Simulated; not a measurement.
# Cl2B2N2H10, r2SCAN: a self-consistent calculation at fixed positions

Program: an electronic-structure code (development build), plane waves with its own PAW datasets. The cell is strained, with displaced atoms. It was generated, and needn't be a real material.

## Input

Lengths are in Å, energies in eV and positions fractional. Keys for the starting density, mixing and convergence are left out.

```yaml
crystal:
  lattice:
    - [3.280341, 2.837425, 0.045209]
    - [3.394396, -2.966496, -0.048953]
    - [0.004631, -0.131813, -8.170299]
  atoms:
    - { symbol: Cl, position: [0.6452, 0.354677, 0.151017] }
    - { symbol: Cl, position: [0.340375, 0.654777, 0.658396] }
    - { symbol: B, position: [0.862281, 0.121479, 0.974361] }
    - { symbol: B, position: [0.14137, 0.823283, 0.477108] }
    - { symbol: "N", position: [0.090516, 0.91386, 0.047964] }
    - { symbol: "N", position: [0.87031, 0.119325, 0.544352] }
    - { symbol: H, position: [0.985749, 0.298695, 0.914241] }
    - { symbol: H, position: [0.015017, 0.666756, 0.40408] }
    - { symbol: H, position: [0.683895, 0.0225, 0.90514] }
    - { symbol: H, position: [0.323745, 0.980058, 0.402964] }
    - { symbol: H, position: [0.225058, 0.781413, 0.951647] }
    - { symbol: H, position: [0.790771, 0.205537, 0.449028] }
    - { symbol: H, position: [0.013942, 0.740803, 0.105336] }
    - { symbol: H, position: [0.984501, 0.267859, 0.609198] }
    - { symbol: H, position: [0.263432, 0.980568, 0.115857] }
    - { symbol: H, position: [0.749598, 0.017592, 0.602931] }
kpoints:
  mp_grid: { grid: [4, 4, 3], shift: [0.5, 0.5, 0.0] }
magnetization:
  spin_polarized: false
scf:
  occupations: { method: fermi_dirac, width: 0.0103 }
  lower_state_search: "off"
hamiltonian:
  pseudopotentials: { kind: paw }
  xc: r2scan
basis:
  ecutwfc: 500
```

## Result

- Free energy: -3415.1583 eV per cell, -213.4474 eV per atom (its zero depends on the PAW datasets)
- Energy extrapolated to zero smearing: -3415.1583 eV per cell
- Valence electrons: 40
- k-points at the start of the run: 24
- Spin: not polarised

Electrons near each atom are the smooth valence density's integral over a sphere (radii in Å: Cl 1.28, B 1.15, N 1.02, H 0.66). The spheres may overlap, only waves up to 11 Å⁻¹ are summed, and the values aren't ionic charges.

| Atom | Electrons |
|---|---|
| Cl 1 | 6.29 |
| Cl 2 | 6.39 |
| B 3 | 4.26 |
| B 4 | 3.49 |
| N 5 | 5.73 |
| N 6 | 5.78 |
| H 7 | 0.87 |
| H 8 | 0.86 |
| H 9 | 0.89 |
| H 10 | 0.75 |
| H 11 | 0.77 |
| H 12 | 1.20 |
| H 13 | 0.99 |
| H 14 | 0.91 |
| H 15 | 0.97 |
| H 16 | 1.25 |

Long-wave Fourier components of the smooth valence density, as its integral over the cell times exp(-iG·r), in electrons:

| h k l | d, Å | Re | Im |
|---|---|---|---|
| 0 0 1 | 8.167 | 0.21 | -0.02 |
| 0 1 0 | 4.463 | 5.72 | -0.30 |
| 1 0 0 | 4.294 | 5.73 | 0.60 |
| 0 0 2 | 4.083 | 9.92 | -11.0 |
| 0 1 1 | 3.958 | -2.19 | -1.66 |
| 0 1 -1 | 3.876 | 3.60 | -1.69 |
| 1 0 -1 | 3.839 | -2.56 | 1.20 |
| 1 0 1 | 3.764 | 3.04 | 1.19 |
| 1 1 0 | 3.336 | 18.8 | 0.70 |
| 1 1 1 | 3.088 | 0.03 | -0.42 |
| 1 1 -1 | 3.088 | 0.45 | -0.72 |
| 0 1 2 | 3.051 | 8.17 | 0.81 |
| 1 0 -2 | 2.995 | 8.13 | -0.31 |
| 0 1 -2 | 2.976 | 8.39 | -2.07 |

This state isn't known to be the ground state.
